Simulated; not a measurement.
# Zr6Al2Fe, PBE: a self-consistent calculation at fixed positions

Program: an electronic-structure code (development build), plane waves with its own PAW datasets. The cell matches entry 8104156 of the Crystallography Open Database, at 1.004 times its volume per atom.

## Input

Lengths are in Å, energies in eV and positions fractional. Keys for the starting density, mixing and convergence are left out.

```yaml
crystal:
  lattice:
    - [7.930789, 0.0, 0.0]
    - [-3.965395, 6.868268, 0.0]
    - [0.0, 0.0, 3.36458]
  atoms:
    - { symbol: Zr, position: [0.2531, 0.0, 0.5] }
    - { symbol: Zr, position: [0.7469, 0.7469, 0.5] }
    - { symbol: Zr, position: [0.0, 0.2531, 0.5] }
    - { symbol: Al, position: [0.3333, 0.6667, 0.5] }
    - { symbol: Al, position: [0.6667, 0.3333, 0.5] }
    - { symbol: Fe, position: [0.0, 0.0, 0.0] }
    - { symbol: Zr, position: [0.6035, 0.0, 0.0] }
    - { symbol: Zr, position: [0.3965, 0.3965, 0.0] }
    - { symbol: Zr, position: [0.0, 0.6035, 0.0] }
kpoints:
  mp_grid: { grid: [3, 3, 5], shift: [0.0, 0.0, 0.5] }
magnetization:
  spin_polarized: false
scf:
  occupations: { method: fermi_dirac }
  lower_state_search: "off"
hamiltonian:
  pseudopotentials: { kind: paw }
  xc: pbe
basis:
  ecutwfc: 420
```

## Result

- Free energy: -30661.4551 eV per cell, -3406.8283 eV per atom (its zero depends on the PAW datasets)
- Energy extrapolated to zero smearing: -30661.2867 eV per cell
- Valence electrons: 94
- k-points at the start of the run: 12
- Spin: not polarised

Electrons near each atom are the smooth valence density's integral over a sphere (radii in Å: Zr 1.40, Al 1.40, Fe 1.40). The spheres may overlap, only waves up to 11 Å⁻¹ are summed, and the values aren't ionic charges.

| Atom | Electrons |
|---|---|
| Zr 1 | 10.10 |
| Zr 2 | 10.10 |
| Zr 3 | 10.10 |
| Al 4 | 2.21 |
| Al 5 | 2.21 |
| Fe 6 | 15.99 |
| Zr 7 | 9.99 |
| Zr 8 | 9.99 |
| Zr 9 | 9.99 |

Long-wave Fourier components of the smooth valence density, as its integral over the cell times exp(-iG·r), in electrons:

| h k l | d, Å | Re | Im |
|---|---|---|---|
| 1 0 0 | 6.868 | 16.5 | 0.00 |
| 0 1 0 | 6.868 | 16.5 | 0.00 |
| 1 -1 0 | 6.868 | 16.5 | 0.00 |
| 1 1 0 | 3.965 | -2.80 | 1.08 |
| 2 -1 0 | 3.965 | -2.80 | -1.08 |
| 1 -2 0 | 3.965 | -2.80 | 1.08 |
| 2 0 0 | 3.434 | 15.1 | 0.00 |
| 0 2 0 | 3.434 | 15.1 | 0.00 |
| 2 -2 0 | 3.434 | 15.1 | 0.00 |
| 0 0 1 | 3.365 | 10.4 | 0.00 |
| 0 1 1 | 3.022 | 2.93 | 0.00 |
| 0 1 -1 | 3.022 | 2.93 | 0.00 |
| 1 0 1 | 3.022 | 2.93 | 0.00 |
| 1 0 -1 | 3.022 | 2.93 | 0.00 |

This state isn't known to be the ground state.
